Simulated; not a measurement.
# Au4, PBE: a self-consistent calculation at fixed positions

Program: an electronic-structure code (development build), plane waves with its own PAW datasets. The cell is strained, with displaced atoms. It was generated, and needn't be a real material.

## Input

Lengths are in Å, energies in eV and positions fractional. Keys for the starting density, mixing and convergence are left out.

```yaml
crystal:
  lattice:
    - [-4.178382, -0.0319, -0.002123]
    - [0.002123, -0.026541, 4.195868]
    - [-2.05623, 4.041686, 2.070332]
  atoms:
    - { symbol: Au, position: [0.93635, 0.026567, 0.077831] }
    - { symbol: Au, position: [0.398504, 0.409662, 0.021388] }
    - { symbol: Au, position: [0.324121, 0.791735, 0.403977] }
    - { symbol: Au, position: [0.665656, 0.221752, 0.50798] }
kpoints:
  mp_grid: { grid: [5, 5, 5], shift: [0.5, 0.5, 0.0] }
magnetization:
  spin_polarized: false
scf:
  occupations: { method: fermi_dirac }
  lower_state_search: "off"
hamiltonian:
  pseudopotentials: { kind: paw }
  xc: pbe
basis:
  ecutwfc: 420
```

## Result

- Free energy: -52593.7483 eV per cell, -13148.4371 eV per atom (its zero depends on the PAW datasets)
- Energy extrapolated to zero smearing: -52593.7253 eV per cell
- Valence electrons: 76
- k-points at the start of the run: 63
- Spin: not polarised

Electrons near each atom are the smooth valence density's integral over a sphere (radii in Å: Au 1.40). The spheres may overlap, only waves up to 11 Å⁻¹ are summed, and the values aren't ionic charges.

| Atom | Electrons |
|---|---|
| Au 1 | 18.36 |
| Au 2 | 18.16 |
| Au 3 | 18.24 |
| Au 4 | 18.00 |

Long-wave Fourier components of the smooth valence density, as its integral over the cell times exp(-iG·r), in electrons:

| h k l | d, Å | Re | Im |
|---|---|---|---|
| 0 0 1 | 4.070 | 0.74 | -16.2 |
| 0 1 0 | 3.749 | 7.98 | -9.97 |
| 1 0 0 | 3.741 | -11.5 | -3.24 |
| 0 1 1 | 3.710 | 1.25 | -13.4 |
| 1 0 1 | 3.694 | 6.09 | -6.40 |
| 1 -1 0 | 2.962 | -0.90 | 5.36 |
| 1 1 1 | 2.959 | -3.91 | 1.60 |
| 1 1 0 | 2.416 | 26.3 | 10.7 |
| 1 -1 -1 | 2.397 | 28.3 | 6.84 |
| 1 -1 1 | 2.393 | 35.5 | 6.43 |
| 1 1 2 | 2.371 | 27.5 | 10.5 |
| 0 1 -1 | 2.292 | -7.00 | -0.02 |
| 1 0 -1 | 2.292 | 11.7 | -2.43 |
| 0 1 2 | 2.265 | -10.9 | -13.9 |

This state isn't known to be the ground state.
